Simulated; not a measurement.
# Tl4S4, a composed functional: a self-consistent calculation at fixed positions

Program: an electronic-structure code (development build), plane waves with its own PAW datasets. The cell is a known structure type with other elements put in, at an estimated volume, with no exact symmetry. It was generated, and needn't be a real material.

## Input

Lengths are in Å, energies in eV and positions fractional. Keys for the starting density, mixing and convergence are left out.

```yaml
crystal:
  lattice:
    - [2.09449413, 3.72920204, 0.06050645]
    - [-1.90615213, 3.6204627, 0.05404779]
    - [0.02302997, 0.23584589, 14.59861508]
  atoms:
    - { symbol: Tl, position: [0.339622, 0.335609, 0.10222] }
    - { symbol: Tl, position: [0.680803, 0.66171, 0.594186] }
    - { symbol: Tl, position: [0.313077, 0.375023, 0.399395] }
    - { symbol: Tl, position: [0.661187, 0.669724, 0.892202] }
    - { symbol: S, position: [0.96171, 0.056646, 0.996701] }
    - { symbol: S, position: [0.00629, 0.006717, 0.507391] }
    - { symbol: S, position: [0.654004, 0.681339, 0.25472] }
    - { symbol: S, position: [0.314011, 0.333968, 0.751144] }
kpoints:
  mp_grid: { grid: [5, 5, 2], shift: [0.0, 0.0, 0.0] }
magnetization:
  spin_polarized: false
scf:
  occupations: { method: fermi_dirac }
  lower_state_search: "off"
hamiltonian:
  pseudopotentials: { kind: paw }
  xc: { exchange: pbe, correlation: pbe }
basis:
  ecutwfc: 420
```

## Result

- Free energy: -49384.6499 eV per cell, -6173.0812 eV per atom (its zero depends on the PAW datasets)
- Energy extrapolated to zero smearing: -49384.5811 eV per cell
- Valence electrons: 76
- k-points at the start of the run: 26
- Spin: not polarised

Electrons near each atom are the smooth valence density's integral over a sphere (radii in Å: Tl 1.40, S 1.32). The spheres may overlap, only waves up to 11 Å⁻¹ are summed, and the values aren't ionic charges.

| Atom | Electrons |
|---|---|
| Tl 1 | 11.16 |
| Tl 2 | 11.22 |
| Tl 3 | 11.17 |
| Tl 4 | 11.16 |
| S 5 | 5.26 |
| S 6 | 5.30 |
| S 7 | 5.00 |
| S 8 | 5.00 |

Long-wave Fourier components of the smooth valence density, as its integral over the cell times exp(-iG·r), in electrons:

| h k l | d, Å | Re | Im |
|---|---|---|---|
| 0 0 1 | 14.593 | -0.83 | 0.32 |
| 0 0 2 | 7.297 | 13.2 | 0.63 |
| 0 0 3 | 4.864 | -2.32 | 0.76 |
| 1 1 0 | 3.670 | -12.4 | 0.00 |
| 0 0 4 | 3.648 | -13.2 | -2.89 |
| 1 0 0 | 3.590 | -11.7 | 0.22 |
| 1 1 1 | 3.586 | 11.6 | -1.16 |
| 1 1 -1 | 3.532 | -11.2 | 0.83 |
| 1 0 1 | 3.500 | -12.4 | 1.25 |
| 1 0 -1 | 3.472 | 9.46 | -0.03 |
| 0 1 0 | 3.435 | -14.2 | 0.11 |
| 0 1 1 | 3.353 | -8.01 | -1.19 |
| 0 1 -1 | 3.334 | 11.0 | -3.07 |
| 1 1 2 | 3.321 | 5.74 | 0.33 |

This state isn't known to be the ground state.
